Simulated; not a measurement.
# Hg2In4O8, a composed functional: a self-consistent calculation at fixed positions

Program: an electronic-structure code (development build), plane waves with its own PAW datasets. The cell is a known structure type with other elements put in, at an estimated volume. It was generated, and needn't be a real material.

## Input

Lengths are in Å, energies in eV and positions fractional. Keys for the starting density, mixing and convergence are left out.

```yaml
crystal:
  lattice:
    - [-9.064837, 0.0, 0.0]
    - [0.0, 0.0, 5.433758]
    - [0.0, 4.948256, 2.716879]
  atoms:
    - { symbol: Hg, position: [0.75, 0.9704, 0.0598] }
    - { symbol: Hg, position: [0.25, 0.0302, 0.9402] }
    - { symbol: In, position: [0.9459, 0.361, 0.3434] }
    - { symbol: In, position: [0.0541, 0.7044, 0.6566] }
    - { symbol: In, position: [0.5541, 0.361, 0.3434] }
    - { symbol: In, position: [0.4459, 0.7044, 0.6566] }
    - { symbol: O, position: [0.9436, 0.9969, 0.3816] }
    - { symbol: O, position: [0.0564, 0.3785, 0.6184] }
    - { symbol: O, position: [0.5564, 0.9969, 0.3816] }
    - { symbol: O, position: [0.4436, 0.3785, 0.6184] }
    - { symbol: O, position: [0.0, 0.6412, 0.0] }
    - { symbol: O, position: [0.5, 0.6412, 0.0] }
    - { symbol: O, position: [0.75, 0.4678, 0.3698] }
    - { symbol: O, position: [0.25, 0.8376, 0.6302] }
kpoints:
  mp_grid: { grid: [2, 4, 4], shift: [0.0, 0.0, 0.0] }
magnetization:
  spin_polarized: false
scf:
  occupations: { method: fermi_dirac }
  lower_state_search: "off"
hamiltonian:
  pseudopotentials: { kind: paw }
  xc: { exchange: r2scan, correlation: pbe }
basis:
  ecutwfc: 500
```

## Result

- Free energy: -54635.3206 eV per cell, -3902.5229 eV per atom (its zero depends on the PAW datasets)
- Energy extrapolated to zero smearing: -54635.3055 eV per cell
- Valence electrons: 140
- k-points at the start of the run: 14
- Spin: not polarised

Electrons near each atom are the smooth valence density's integral over a sphere (radii in Å: Hg 1.40, In 1.40, O 0.95). The spheres may overlap, only waves up to 11 Å⁻¹ are summed, and the values aren't ionic charges.

| Atom | Electrons |
|---|---|
| Hg 1 | 18.19 |
| Hg 2 | 18.19 |
| In 3 | 12.70 |
| In 4 | 12.70 |
| In 5 | 12.70 |
| In 6 | 12.70 |
| O 7 | 5.82 |
| O 8 | 5.82 |
| O 9 | 5.82 |
| O 10 | 5.82 |
| O 11 | 5.84 |
| O 12 | 5.84 |
| O 13 | 5.82 |
| O 14 | 5.82 |

Long-wave Fourier components of the smooth valence density, as its integral over the cell times exp(-iG·r), in electrons:

| h k l | d, Å | Re | Im |
|---|---|---|---|
| 0 0 1 | 4.948 | -4.84 | 0.00 |
| 0 1 0 | 4.763 | 6.92 | 8.60 |
| 0 1 1 | 4.763 | 6.92 | 8.60 |
| 2 0 0 | 4.532 | 15.3 | 0.00 |
| 1 0 1 | 4.343 | 35.1 | 0.00 |
| 1 0 -1 | 4.343 | -35.1 | 0.00 |
| 1 1 0 | 4.216 | 8.02 | -3.86 |
| 1 1 1 | 4.216 | -8.02 | 3.86 |
| 1 -1 0 | 4.216 | -8.02 | -3.86 |
| 1 -1 -1 | 4.216 | 8.02 | 3.86 |
| 2 0 1 | 3.342 | -33.4 | 0.00 |
| 2 0 -1 | 3.342 | -33.4 | 0.00 |
| 2 1 0 | 3.283 | -39.6 | 1.81 |
| 2 1 1 | 3.283 | -39.6 | 1.81 |

This state isn't known to be the ground state.
